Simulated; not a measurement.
# Ba2YO6Re, PBE: a self-consistent calculation at fixed positions

Program: an electronic-structure code (development build), plane waves with its own PAW datasets. The cell matches entry 1525765 of the Crystallography Open Database, at 0.997 times its volume per atom.

## Input

Lengths are in Å, energies in eV and positions fractional. Keys for the starting density, mixing and convergence are left out.

```yaml
crystal:
  lattice:
    - [0.0, 4.132848, 4.132848]
    - [4.132848, 0.0, 4.132848]
    - [4.132848, 4.132848, 0.0]
  atoms:
    - { symbol: Ba, position: [0.25, 0.25, 0.25] }
    - { symbol: Ba, position: [0.75, 0.75, 0.75] }
    - { symbol: "Y", position: [0.5, 0.5, 0.5] }
    - { symbol: O, position: [0.75, 0.25, 0.25] }
    - { symbol: O, position: [0.25, 0.75, 0.25] }
    - { symbol: O, position: [0.25, 0.75, 0.75] }
    - { symbol: O, position: [0.75, 0.25, 0.75] }
    - { symbol: O, position: [0.25, 0.25, 0.75] }
    - { symbol: O, position: [0.75, 0.75, 0.25] }
    - { symbol: Re, position: [0.0, 0.0, 0.0] }
kpoints:
  mp_grid: { grid: [4, 4, 4], shift: [0.0, 0.0, 0.0] }
magnetization:
  spin_polarized: false
scf:
  occupations: { method: fermi_dirac }
  lower_state_search: "off"
hamiltonian:
  pseudopotentials: { kind: paw }
  xc: pbe
basis:
  ecutwfc: 420
```

## Result

- Free energy: -30030.2391 eV per cell, -3003.0239 eV per atom (its zero depends on the PAW datasets)
- Energy extrapolated to zero smearing: -30030.1485 eV per cell
- Valence electrons: 82
- k-points at the start of the run: 8
- Spin: not polarised

Electrons near each atom are the smooth valence density's integral over a sphere (radii in Å: Ba 1.40, Y 1.40, O 0.95, Re 1.40). The spheres may overlap, only waves up to 11 Å⁻¹ are summed, and the values aren't ionic charges.

| Atom | Electrons |
|---|---|
| Ba 1 | 7.39 |
| Ba 2 | 7.39 |
| Y 3 | 9.88 |
| O 4 | 5.71 |
| O 5 | 5.71 |
| O 6 | 5.71 |
| O 7 | 5.71 |
| O 8 | 5.71 |
| O 9 | 5.71 |
| Re 10 | 13.75 |

Long-wave Fourier components of the smooth valence density, as its integral over the cell times exp(-iG·r), in electrons:

| h k l | d, Å | Re | Im |
|---|---|---|---|
| 0 0 1 | 4.772 | 3.42 | 0.00 |
| 0 1 0 | 4.772 | 3.42 | 0.00 |
| 1 0 0 | 4.772 | 3.42 | 0.00 |
| 1 1 1 | 4.772 | 3.42 | 0.00 |
| 0 1 1 | 4.133 | 17.3 | 0.00 |
| 1 0 1 | 4.133 | 17.3 | 0.00 |
| 1 1 0 | 4.133 | 17.3 | 0.00 |
| 0 1 -1 | 2.922 | 10.7 | 0.00 |
| 1 0 -1 | 2.922 | 10.7 | 0.00 |
| 1 1 2 | 2.922 | 10.7 | 0.00 |
| 1 2 1 | 2.922 | 10.7 | 0.00 |
| 1 -1 0 | 2.922 | 10.7 | 0.00 |
| 2 1 1 | 2.922 | 10.7 | 0.00 |
| 0 1 2 | 2.492 | 2.23 | 0.00 |

This state isn't known to be the ground state.
